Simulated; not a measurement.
# Mg3Tm3Ga3, PBE: a self-consistent calculation at fixed positions

Program: an electronic-structure code (development build), plane waves with its own PAW datasets. The cell matches entry 7222783 of the Crystallography Open Database, at 1.012 times its volume per atom.

## Input

Lengths are in Å, energies in eV and positions fractional. Keys for the starting density, mixing and convergence are left out.

```yaml
crystal:
  lattice:
    - [3.607273, 6.247978, 0.0]
    - [-3.607273, 6.247978, 0.0]
    - [0.0, 0.0, 4.397008]
  atoms:
    - { symbol: Mg, position: [0.2433, 0.7567, 0.5] }
    - { symbol: Mg, position: [0.7567, 0.0, 0.5] }
    - { symbol: Mg, position: [0.0, 0.2433, 0.5] }
    - { symbol: Tm, position: [0.57157, 0.42843, 0.0] }
    - { symbol: Tm, position: [0.42843, 0.0, 0.0] }
    - { symbol: Tm, position: [0.0, 0.57157, 0.0] }
    - { symbol: Ga, position: [0.6667, 0.6666, 0.5] }
    - { symbol: Ga, position: [0.3333, 0.3334, 0.5] }
    - { symbol: Ga, position: [0.0, 0.0, 0.0] }
kpoints:
  mp_grid: { grid: [3, 3, 4], shift: [0.0, 0.0, 0.5] }
magnetization:
  spin_polarized: false
scf:
  occupations: { method: fermi_dirac }
  lower_state_search: "off"
hamiltonian:
  pseudopotentials: { kind: paw }
  xc: pbe
basis:
  ecutwfc: 420
```

## Result

- Free energy: -55858.5112 eV per cell, -6206.5012 eV per atom (its zero depends on the PAW datasets)
- Energy extrapolated to zero smearing: -55857.9048 eV per cell
- Valence electrons: 138
- k-points at the start of the run: 8
- Spin: not polarised

Electrons near each atom are the smooth valence density's integral over a sphere (radii in Å: Mg 1.40, Tm 1.40, Ga 1.40). The spheres may overlap, only waves up to 11 Å⁻¹ are summed, and the values aren't ionic charges.

| Atom | Electrons |
|---|---|
| Mg 1 | 9.01 |
| Mg 2 | 9.01 |
| Mg 3 | 9.01 |
| Tm 4 | 20.87 |
| Tm 5 | 20.87 |
| Tm 6 | 20.87 |
| Ga 7 | 12.13 |
| Ga 8 | 12.13 |
| Ga 9 | 12.13 |

Long-wave Fourier components of the smooth valence density, as its integral over the cell times exp(-iG·r), in electrons:

| h k l | d, Å | Re | Im |
|---|---|---|---|
| 0 1 0 | 6.248 | -6.81 | 0.00 |
| 1 1 0 | 6.248 | -6.79 | 0.00 |
| 1 0 0 | 6.248 | -6.79 | 0.00 |
| 0 0 1 | 4.397 | 20.7 | 0.00 |
| 1 2 0 | 3.607 | 2.70 | -13.9 |
| 1 -1 0 | 3.607 | 2.70 | -13.9 |
| 2 1 0 | 3.607 | 2.70 | 13.9 |
| 0 1 1 | 3.596 | -2.17 | 0.00 |
| 0 1 -1 | 3.596 | -2.17 | 0.00 |
| 1 0 1 | 3.596 | -2.18 | 0.00 |
| 1 0 -1 | 3.596 | -2.18 | 0.00 |
| 1 1 1 | 3.596 | -2.18 | 0.00 |
| 1 1 -1 | 3.596 | -2.18 | 0.00 |
| 0 2 0 | 3.124 | 29.0 | 0.00 |

This state isn't known to be the ground state.
